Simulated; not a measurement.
# Ru2F4, r2SCAN: a self-consistent calculation at fixed positions

Program: an electronic-structure code (development build), plane waves with its own PAW datasets. The cell is a known structure type with other elements put in, at an estimated volume. It was generated, and needn't be a real material.

## Input

Lengths are in Å, energies in eV and positions fractional. Keys for the starting density, mixing and convergence are left out.

```yaml
crystal:
  lattice:
    - [4.48576412, 0.0, 0.0]
    - [0.0, 4.48576412, 0.0]
    - [0.0, 0.0, 3.01607725]
  atoms:
    - { symbol: Ru, position: [0.0, 0.0, 0.0] }
    - { symbol: Ru, position: [0.5, 0.5, 0.5] }
    - { symbol: F, position: [0.307, 0.307, 0.0] }
    - { symbol: F, position: [0.193, 0.807, 0.5] }
    - { symbol: F, position: [0.693, 0.693, 0.0] }
    - { symbol: F, position: [0.807, 0.193, 0.5] }
kpoints:
  mp_grid: { grid: [4, 4, 6], shift: [0.5, 0.5, 0.5] }
magnetization:
  spin_polarized: false
scf:
  occupations: { method: gaussian, width: 0.2136 }
  lower_state_search: "off"
hamiltonian:
  pseudopotentials: { kind: paw }
  xc: r2scan
basis:
  ecutwfc: 500
```

## Result

- Free energy: -15014.5285 eV per cell, -2502.4214 eV per atom (its zero depends on the PAW datasets)
- Energy extrapolated to zero smearing: -15014.5285 eV per cell
- Valence electrons: 60
- k-points at the start of the run: 9
- Spin: not polarised

Electrons near each atom are the smooth valence density's integral over a sphere (radii in Å: Ru 1.40, F 0.96). The spheres may overlap, only waves up to 11 Å⁻¹ are summed, and the values aren't ionic charges.

| Atom | Electrons |
|---|---|
| Ru 1 | 16.09 |
| Ru 2 | 16.09 |
| F 3 | 6.92 |
| F 4 | 6.92 |
| F 5 | 6.92 |
| F 6 | 6.92 |

Long-wave Fourier components of the smooth valence density, as its integral over the cell times exp(-iG·r), in electrons:

| h k l | d, Å | Re | Im |
|---|---|---|---|
| 1 1 0 | 3.172 | 22.9 | 0.00 |
| 1 -1 0 | 3.172 | 22.9 | 0.00 |
| 0 1 1 | 2.503 | 9.43 | 0.00 |
| 0 1 -1 | 2.503 | 9.43 | 0.00 |
| 1 0 1 | 2.503 | 9.43 | 0.00 |
| 1 0 -1 | 2.503 | 9.43 | 0.00 |
| 0 2 0 | 2.243 | 0.65 | 0.00 |
| 2 0 0 | 2.243 | 0.65 | 0.00 |
| 1 1 1 | 2.186 | -15.2 | 0.00 |
| 1 1 -1 | 2.186 | -15.2 | 0.00 |
| 1 -1 1 | 2.186 | 15.2 | 0.00 |
| 1 -1 -1 | 2.186 | 15.2 | 0.00 |
| 1 2 0 | 2.006 | 9.83 | 0.00 |
| 1 -2 0 | 2.006 | -9.83 | 0.00 |

This state isn't known to be the ground state.
